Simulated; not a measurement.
# Na6C2S8, a composed functional: a self-consistent calculation at fixed positions

Program: an electronic-structure code (development build), plane waves with its own PAW datasets. The cell is a known structure type with other elements put in, at an estimated volume. It was generated, and needn't be a real material.

## Input

Lengths are in Å, energies in eV and positions fractional. Keys for the starting density, mixing and convergence are left out.

```yaml
crystal:
  lattice:
    - [6.85683, 0.0, 0.0]
    - [0.0, 6.85683, 0.0]
    - [0.0, 0.0, 6.979507]
  atoms:
    - { symbol: Na, position: [0.0, 0.5, 0.4281] }
    - { symbol: Na, position: [0.5, 0.0, 0.5719] }
    - { symbol: Na, position: [0.5, 0.0, 0.0719] }
    - { symbol: Na, position: [0.0, 0.5, 0.9281] }
    - { symbol: Na, position: [0.0, 0.0, 0.0] }
    - { symbol: Na, position: [0.5, 0.5, 0.5] }
    - { symbol: C, position: [0.0, 0.0, 0.5] }
    - { symbol: C, position: [0.5, 0.5, 0.0] }
    - { symbol: S, position: [0.31409, 0.34547, 0.16605] }
    - { symbol: S, position: [0.34547, 0.68591, 0.83395] }
    - { symbol: S, position: [0.68591, 0.65453, 0.16605] }
    - { symbol: S, position: [0.65453, 0.31409, 0.83395] }
    - { symbol: S, position: [0.81409, 0.15453, 0.33395] }
    - { symbol: S, position: [0.84547, 0.81409, 0.66605] }
    - { symbol: S, position: [0.18591, 0.84547, 0.33395] }
    - { symbol: S, position: [0.15453, 0.18591, 0.66605] }
kpoints:
  mp_grid: { grid: [3, 3, 3], shift: [0.5, 0.5, 0.5] }
magnetization:
  spin_polarized: false
scf:
  occupations: { method: fermi_dirac }
  lower_state_search: "off"
hamiltonian:
  pseudopotentials: { kind: paw }
  xc: { exchange: r2scan, correlation: pbesol }
total_charge: -2
basis:
  ecutwfc: 500
```

## Result

- Free energy: -16716.8289 eV per cell, -1044.8018 eV per atom (its zero depends on the PAW datasets)
- Energy extrapolated to zero smearing: -16716.8289 eV per cell
- Valence electrons: 112
- k-points at the start of the run: 6
- Spin: not polarised

Electrons near each atom are the smooth valence density's integral over a sphere (radii in Å: Na 1.40, C 1.06, S 1.32). The spheres may overlap, only waves up to 11 Å⁻¹ are summed, and the values aren't ionic charges.

| Atom | Electrons |
|---|---|
| Na 1 | 8.30 |
| Na 2 | 8.30 |
| Na 3 | 8.30 |
| Na 4 | 8.30 |
| Na 5 | 8.26 |
| Na 6 | 8.26 |
| C 7 | 3.54 |
| C 8 | 3.54 |
| S 9 | 5.38 |
| S 10 | 5.38 |
| S 11 | 5.38 |
| S 12 | 5.38 |
| S 13 | 5.38 |
| S 14 | 5.38 |
| S 15 | 5.38 |
| S 16 | 5.38 |

Long-wave Fourier components of the smooth valence density, as its integral over the cell times exp(-iG·r), in electrons:

| h k l | d, Å | Re | Im |
|---|---|---|---|
| 0 1 1 | 4.891 | 0.67 | 0.00 |
| 0 1 -1 | 4.891 | 0.67 | 0.00 |
| 1 0 1 | 4.891 | 0.67 | 0.00 |
| 1 0 -1 | 4.891 | 0.67 | 0.00 |
| 1 1 0 | 4.848 | -1.47 | 0.00 |
| 1 -1 0 | 4.848 | -1.47 | 0.00 |
| 0 0 2 | 3.490 | 23.1 | 0.00 |
| 0 2 0 | 3.428 | 33.0 | 0.00 |
| 2 0 0 | 3.428 | 33.0 | 0.00 |
| 0 1 2 | 3.110 | 0.00 | -19.5 |
| 0 1 -2 | 3.110 | 0.00 | 19.5 |
| 1 0 2 | 3.110 | 0.00 | 19.5 |
| 1 0 -2 | 3.110 | 0.00 | -19.5 |
| 0 2 1 | 3.077 | 0.00 | -3.25 |

This state isn't known to be the ground state.
